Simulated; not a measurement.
# Pd4Sb4Se4, a composed functional: a self-consistent calculation at fixed positions

Program: an electronic-structure code (development build), plane waves with its own PAW datasets. The cell is a crystal's, with a point defect. It was generated, and needn't be a real material.

## Input

Lengths are in Å, energies in eV and positions fractional. Keys for the starting density, mixing and convergence are left out.

```yaml
crystal:
  lattice:
    - [6.312206, 0.121779, -0.15858]
    - [0.121779, 6.33876, -0.201875]
    - [-0.15858, -0.201875, 6.433771]
  atoms:
    - { symbol: Pd, position: [0.993469, 0.99841, 0.017304] }
    - { symbol: Pd, position: [0.494478, 0.005655, 0.515096] }
    - { symbol: Pd, position: [0.482708, 0.504075, 0.001989] }
    - { symbol: Sb, position: [0.999217, 0.482207, 0.507529] }
    - { symbol: Sb, position: [0.640932, 0.594397, 0.616108] }
    - { symbol: Sb, position: [0.900412, 0.376046, 0.095791] }
    - { symbol: Pd, position: [0.117535, 0.875753, 0.375541] }
    - { symbol: Sb, position: [0.398771, 0.118943, 0.866957] }
    - { symbol: Se, position: [0.3817, 0.360277, 0.389445] }
    - { symbol: Se, position: [0.135685, 0.633709, 0.882363] }
    - { symbol: Se, position: [0.871574, 0.094078, 0.604829] }
    - { symbol: Se, position: [0.629341, 0.884501, 0.124153] }
kpoints:
  mp_grid: { grid: [3, 3, 3], shift: [0.0, 0.0, 0.0] }
magnetization:
  spin_polarized: false
scf:
  occupations: { method: tetrahedron }
  lower_state_search: "off"
hamiltonian:
  pseudopotentials: { kind: paw }
  xc: { exchange: r2scan, correlation: pbe }
basis:
  ecutwfc: 500
```

## Result

- Free energy: -75846.7274 eV per cell, -6320.5606 eV per atom (its zero depends on the PAW datasets)
- Valence electrons: 196
- k-points at the start of the run: 14
- Spin: not polarised

Electrons near each atom are the smooth valence density's integral over a sphere (radii in Å: Pd 1.40, Sb 1.40, Se 1.40). The spheres may overlap, only waves up to 11 Å⁻¹ are summed, and the values aren't ionic charges.

| Atom | Electrons |
|---|---|
| Pd 1 | 17.43 |
| Pd 2 | 17.49 |
| Pd 3 | 17.38 |
| Sb 4 | 13.35 |
| Sb 5 | 13.23 |
| Sb 6 | 13.15 |
| Pd 7 | 17.25 |
| Sb 8 | 13.13 |
| Se 9 | 15.15 |
| Se 10 | 15.19 |
| Se 11 | 15.07 |
| Se 12 | 15.06 |

Long-wave Fourier components of the smooth valence density, as its integral over the cell times exp(-iG·r), in electrons:

| h k l | d, Å | Re | Im |
|---|---|---|---|
| 0 0 1 | 6.418 | -0.13 | -1.15 |
| 0 1 0 | 6.326 | 8.41 | 0.48 |
| 1 0 0 | 6.303 | -0.37 | -2.28 |
| 0 1 -1 | 4.651 | -8.42 | 9.68 |
| 1 0 -1 | 4.609 | 4.57 | 2.52 |
| 1 1 0 | 4.548 | 6.47 | 10.1 |
| 1 0 1 | 4.393 | 0.47 | -3.04 |
| 1 -1 0 | 4.386 | 3.29 | -0.18 |
| 0 1 1 | 4.373 | -4.54 | 1.30 |
| 1 1 -1 | 3.857 | 16.0 | 2.47 |
| 1 -1 1 | 3.638 | 13.4 | 1.42 |
| 1 -1 -1 | 3.606 | 11.2 | 16.1 |
| 1 1 1 | 3.580 | 14.5 | -0.57 |
| 0 0 2 | 3.209 | 55.2 | -2.47 |

This state isn't known to be the ground state.
